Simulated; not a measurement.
# N7HBe8Ca4, PBE: a self-consistent calculation at fixed positions

Program: an electronic-structure code (development build), plane waves with its own PAW datasets. The cell is a crystal's, with a point defect. It was generated, and needn't be a real material.

## Input

Lengths are in Å, energies in eV and positions fractional. Keys for the starting density, mixing and convergence are left out.

```yaml
crystal:
  lattice:
    - [0.002854, 5.530372, 6.839372]
    - [2.762373, -2.762395, 3.418583]
    - [2.767715, 2.766493, -3.419589]
  atoms:
    - { symbol: "N", position: [0.149058, 0.656788, 0.992037] }
    - { symbol: "N", position: [0.647465, 0.137027, 0.492207] }
    - { symbol: "N", position: [0.452999, 0.228376, 0.083759] }
    - { symbol: "N", position: [0.904947, 0.770333, 0.566983] }
    - { symbol: H, position: [0.322347, 0.8697, 0.522996] }
    - { symbol: "N", position: [0.814477, 0.302318, 0.017207] }
    - { symbol: "N", position: [0.082898, 0.218463, 0.422449] }
    - { symbol: "N", position: [0.56884, 0.740602, 0.917772] }
    - { symbol: Be, position: [0.40566, 0.900465, 0.782097] }
    - { symbol: Be, position: [0.94554, 0.418986, 0.33268] }
    - { symbol: Be, position: [0.203846, 0.913692, 0.327899] }
    - { symbol: Be, position: [0.679691, 0.390396, 0.81648] }
    - { symbol: Be, position: [0.078056, 0.559867, 0.686448] }
    - { symbol: Be, position: [0.551531, 0.02327, 0.142022] }
    - { symbol: Be, position: [0.300034, 0.562012, 0.19274] }
    - { symbol: Be, position: [0.814855, 0.074211, 0.693102] }
    - { symbol: Ca, position: [0.123137, 0.097559, 0.853684] }
    - { symbol: Ca, position: [0.641209, 0.607064, 0.368184] }
    - { symbol: Ca, position: [0.407976, 0.362581, 0.616408] }
    - { symbol: Ca, position: [0.864806, 0.834134, 0.065315] }
kpoints:
  mp_grid: { grid: [2, 4, 4], shift: [0.0, 0.5, 0.5] }
magnetization:
  spin_polarized: false
scf:
  occupations: { method: fermi_dirac }
  lower_state_search: "off"
hamiltonian:
  pseudopotentials: { kind: paw }
  xc: pbe
total_charge: -1
basis:
  ecutwfc: 420
```

## Result

- Free energy: -10714.7528 eV per cell, -535.7376 eV per atom (its zero depends on the PAW datasets)
- Energy extrapolated to zero smearing: -10714.6812 eV per cell
- Valence electrons: 93
- k-points at the start of the run: 16
- Spin: not polarised

Electrons near each atom are the smooth valence density's integral over a sphere (radii in Å: N 1.02, H 0.66, Be 1.31, Ca 1.40). The spheres may overlap, only waves up to 11 Å⁻¹ are summed, and the values aren't ionic charges.

| Atom | Electrons |
|---|---|
| N 1 | 5.09 |
| N 2 | 5.05 |
| N 3 | 5.07 |
| N 4 | 5.05 |
| H 5 | 0.78 |
| N 6 | 5.13 |
| N 7 | 5.04 |
| N 8 | 5.12 |
| Be 9 | 2.97 |
| Be 10 | 3.59 |
| Be 11 | 3.30 |
| Be 12 | 3.92 |
| Be 13 | 3.80 |
| Be 14 | 5.43 |
| Be 15 | 2.69 |
| Be 16 | 4.31 |
| Ca 17 | 8.69 |
| Ca 18 | 8.69 |
| Ca 19 | 8.81 |
| Ca 20 | 8.62 |

Long-wave Fourier components of the smooth valence density, as its integral over the cell times exp(-iG·r), in electrons:

| h k l | d, Å | Re | Im |
|---|---|---|---|
| 1 0 0 | 8.601 | -0.29 | 6.22 |
| 0 0 1 | 4.654 | 3.80 | 2.18 |
| 0 1 0 | 4.648 | 0.69 | -1.79 |
| 1 0 -1 | 4.301 | -1.83 | -2.04 |
| 2 0 0 | 4.300 | 4.30 | -5.49 |
| 0 1 -1 | 4.299 | 2.07 | 2.38 |
| 1 1 0 | 4.299 | -0.07 | 3.85 |
| 1 1 -1 | 4.215 | 3.08 | -3.39 |
| 1 0 1 | 3.913 | 14.1 | 0.65 |
| 1 -1 0 | 3.907 | 17.1 | -5.60 |
| 1 -1 1 | 3.559 | -5.24 | 3.00 |
| 2 1 -1 | 3.419 | 7.91 | 8.42 |
| 2 1 0 | 3.353 | 0.08 | -3.72 |
| 2 0 -1 | 3.352 | -0.68 | 0.40 |

This state isn't known to be the ground state.
